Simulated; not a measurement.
# Ni2Th, a composed functional: a self-consistent calculation at fixed positions

Program: an electronic-structure code (development build), plane waves with its own PAW datasets. The cell matches entry 2310350 of the Crystallography Open Database, at 0.985 times its volume per atom.

## Input

Lengths are in Å, energies in eV and positions fractional. Keys for the starting density, mixing and convergence are left out.

```yaml
crystal:
  lattice:
    - [1.969685, 3.411594, 0.0]
    - [-1.969685, 3.411594, 0.0]
    - [0.0, 0.0, 3.823974]
  atoms:
    - { symbol: Ni, position: [0.3333, 0.3334, 0.5] }
    - { symbol: Ni, position: [0.6666, 0.6667, 0.5] }
    - { symbol: Th, position: [0.0, 0.0, 0.0] }
kpoints:
  mp_grid: { grid: [3, 3, 3], shift: [0, 0, 0] }
magnetization:
  spin_polarized: false
scf:
  occupations: { method: methfessel_paxton, width: 0.0221 }
hamiltonian:
  pseudopotentials: { kind: paw }
  xc:
    exchange: pbe
    correlation: pbe
    exx: [{ coeff: 0.192, omega: 0.627 }, { coeff: 0.074 }]
basis:
  ecutwfc: 420
```

## Result

The hybrid ran on the mesh above. Its free energy and density were then corrected to a 5×5×5 mesh, by adding the change that a PBE run showed between the two meshes.

- Free energy: -24911.7761 eV per cell, -8303.9254 eV per atom (its zero depends on the PAW datasets)
- Valence electrons: 48
- k-points at the start of the run: 8
- Spin: not polarised

Electrons near each atom are the smooth valence density's integral over a sphere (radii in Å: Ni 1.38, Th 1.40). The spheres may overlap, only waves up to 11 Å⁻¹ are summed, and the values aren't ionic charges.

| Atom | Electrons |
|---|---|
| Ni 1 | 18.08 |
| Ni 2 | 18.08 |
| Th 3 | 8.52 |

Long-wave Fourier components of the smooth valence density, as its integral over the cell times exp(-iG·r), in electrons:

| h k l | d, Å | Re | Im |
|---|---|---|---|
| 0 0 1 | 3.824 | -24.5 | 0.00 |
| 1 0 0 | 3.412 | -9.68 | 0.00 |
| 0 1 0 | 3.412 | -9.68 | 0.00 |
| 1 1 0 | 3.412 | -9.67 | 0.00 |
| 0 1 1 | 2.546 | 15.0 | 0.00 |
| 0 1 -1 | 2.546 | 15.0 | 0.00 |
| 1 0 1 | 2.546 | 15.0 | 0.00 |
| 1 0 -1 | 2.546 | 15.0 | 0.00 |
| 1 1 1 | 2.546 | 15.0 | 0.00 |
| 1 1 -1 | 2.546 | 15.0 | 0.00 |
| 1 -1 0 | 1.970 | 21.6 | 0.01 |
| 2 1 0 | 1.970 | 21.6 | 0.01 |
| 1 2 0 | 1.970 | 21.6 | -0.01 |
| 0 0 2 | 1.912 | 20.8 | 0.00 |

This state isn't known to be the ground state.
